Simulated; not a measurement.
# SSe3In2Zn, a composed functional: a self-consistent calculation at fixed positions

Program: an electronic-structure code (development build), plane waves with its own PAW datasets. The cell is a crystal's, with a point defect. It was generated, and needn't be a real material.

## Input

Lengths are in Å, energies in eV and positions fractional. Keys for the starting density, mixing and convergence are left out.

```yaml
crystal:
  lattice:
    - [0.00902, 5.594802, 0.017785]
    - [5.764816, 0.00902, 0.044605]
    - [2.842321, 2.78413, -5.674302]
  atoms:
    - { symbol: S, position: [0.348557, 0.414994, 0.722357] }
    - { symbol: Se, position: [0.622497, 0.093499, 0.250431] }
    - { symbol: Se, position: [0.883899, 0.881565, 0.742705] }
    - { symbol: Se, position: [0.122322, 0.667277, 0.248203] }
    - { symbol: In, position: [0.74887, 0.279097, 0.519721] }
    - { symbol: Zn, position: [0.0221, 0.001756, 0.988026] }
    - { symbol: In, position: [0.518609, 0.507705, 0.018621] }
kpoints:
  mp_grid: { grid: [4, 4, 3], shift: [0.0, 0.0, 0.0] }
magnetization:
  spin_polarized: false
scf:
  occupations: { method: cold, width: 0.0842 }
  lower_state_search: "off"
hamiltonian:
  pseudopotentials: { kind: paw }
  xc: { exchange: { rpbe: 0.64, b88: 0.36 }, correlation: pbesol }
total_charge: 1
basis:
  ecutwfc: 420
```

## Result

- Free energy: -31938.3924 eV per cell, -4562.6275 eV per atom (its zero depends on the PAW datasets)
- Energy extrapolated to zero smearing: -31938.3954 eV per cell
- Valence electrons: 91
- k-points at the start of the run: 26
- Spin: not polarised

Electrons near each atom are the smooth valence density's integral over a sphere (radii in Å: S 1.32, Se 1.40, In 1.40, Zn 1.40). The spheres may overlap, only waves up to 11 Å⁻¹ are summed, and the values aren't ionic charges.

| Atom | Electrons |
|---|---|
| S 1 | 5.17 |
| Se 2 | 14.92 |
| Se 3 | 15.06 |
| Se 4 | 15.05 |
| In 5 | 11.49 |
| Zn 6 | 11.33 |
| In 7 | 11.48 |

Long-wave Fourier components of the smooth valence density, as its integral over the cell times exp(-iG·r), in electrons:

| h k l | d, Å | Re | Im |
|---|---|---|---|
| 0 0 1 | 5.705 | 9.20 | -8.55 |
| 0 1 0 | 5.177 | 8.98 | 1.58 |
| 0 1 1 | 5.113 | 0.58 | 13.9 |
| 1 0 0 | 5.036 | 7.50 | 15.5 |
| 1 0 1 | 5.011 | -6.29 | -0.72 |
| 1 1 1 | 4.021 | 17.8 | -0.57 |
| 1 -1 0 | 4.008 | 1.06 | -3.48 |
| 1 1 0 | 3.311 | 26.6 | 33.0 |
| 1 -1 1 | 3.290 | 21.6 | 35.0 |
| 1 -1 -1 | 3.270 | 25.4 | -35.6 |
| 1 1 2 | 3.263 | 24.1 | -43.2 |
| 0 1 -1 | 3.197 | 3.88 | 4.45 |
| 1 0 -1 | 3.155 | 6.85 | -16.2 |
| 0 1 2 | 3.152 | -11.5 | -13.1 |

This state isn't known to be the ground state.
